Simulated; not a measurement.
# Ba2Ag2C2F2, r2SCAN: a self-consistent calculation at fixed positions

Program: an electronic-structure code (development build), plane waves with its own PAW datasets. The cell is a known structure type with other elements put in, then strained and with its atoms displaced. It was generated, and needn't be a real material.

## Input

Lengths are in Å, energies in eV and positions fractional. Keys for the starting density, mixing and convergence are left out.

```yaml
crystal:
  lattice:
    - [4.148817, -0.005474, 0.007515]
    - [-0.005474, 3.993921, -0.048847]
    - [0.017091, -0.111083, 9.045889]
  atoms:
    - { symbol: Ba, position: [0.272359, 0.247024, 0.328263] }
    - { symbol: Ba, position: [0.755398, 0.727773, 0.661896] }
    - { symbol: Ag, position: [0.232627, 0.745491, 0.999173] }
    - { symbol: Ag, position: [0.75821, 0.276076, 0.998084] }
    - { symbol: C, position: [0.751322, 0.743435, 0.147524] }
    - { symbol: C, position: [0.256298, 0.240488, 0.860142] }
    - { symbol: F, position: [0.250765, 0.744827, 0.508232] }
    - { symbol: F, position: [0.769415, 0.269287, 0.494498] }
kpoints:
  mp_grid: { grid: [4, 5, 2], shift: [0.0, 0.5, 0.5] }
magnetization:
  spin_polarized: false
scf:
  occupations: { method: fermi_dirac }
  lower_state_search: "off"
hamiltonian:
  pseudopotentials: { kind: paw }
  xc: r2scan
basis:
  ecutwfc: 500
```

## Result

- Free energy: -29259.6929 eV per cell, -3657.4616 eV per atom (its zero depends on the PAW datasets)
- Energy extrapolated to zero smearing: -29259.6251 eV per cell
- Valence electrons: 80
- k-points at the start of the run: 20
- Spin: not polarised

Electrons near each atom are the smooth valence density's integral over a sphere (radii in Å: Ba 1.40, Ag 1.40, C 1.06, F 0.96). The spheres may overlap, only waves up to 11 Å⁻¹ are summed, and the values aren't ionic charges.

| Atom | Electrons |
|---|---|
| Ba 1 | 7.39 |
| Ba 2 | 7.42 |
| Ag 3 | 18.13 |
| Ag 4 | 18.14 |
| C 5 | 3.29 |
| C 6 | 3.30 |
| F 7 | 6.77 |
| F 8 | 6.78 |

Long-wave Fourier components of the smooth valence density, as its integral over the cell times exp(-iG·r), in electrons:

| h k l | d, Å | Re | Im |
|---|---|---|---|
| 0 0 1 | 9.044 | 18.6 | 0.05 |
| 0 0 2 | 4.522 | 36.5 | 0.01 |
| 1 0 0 | 4.149 | 2.49 | 0.09 |
| 0 1 0 | 3.993 | -4.36 | 0.21 |
| 1 0 1 | 3.776 | -1.62 | 0.35 |
| 1 0 -1 | 3.766 | 5.16 | -0.91 |
| 0 1 -1 | 3.686 | 2.66 | 0.25 |
| 0 1 1 | 3.620 | -5.46 | -0.61 |
| 1 0 2 | 3.063 | 12.5 | -0.39 |
| 1 0 -2 | 3.051 | -6.55 | 0.70 |
| 0 1 -2 | 3.030 | -14.8 | -0.27 |
| 0 0 3 | 3.015 | 16.8 | 1.87 |
| 0 1 2 | 2.957 | 8.18 | 0.94 |
| 1 -1 0 | 2.881 | -24.6 | -3.52 |

This state isn't known to be the ground state.
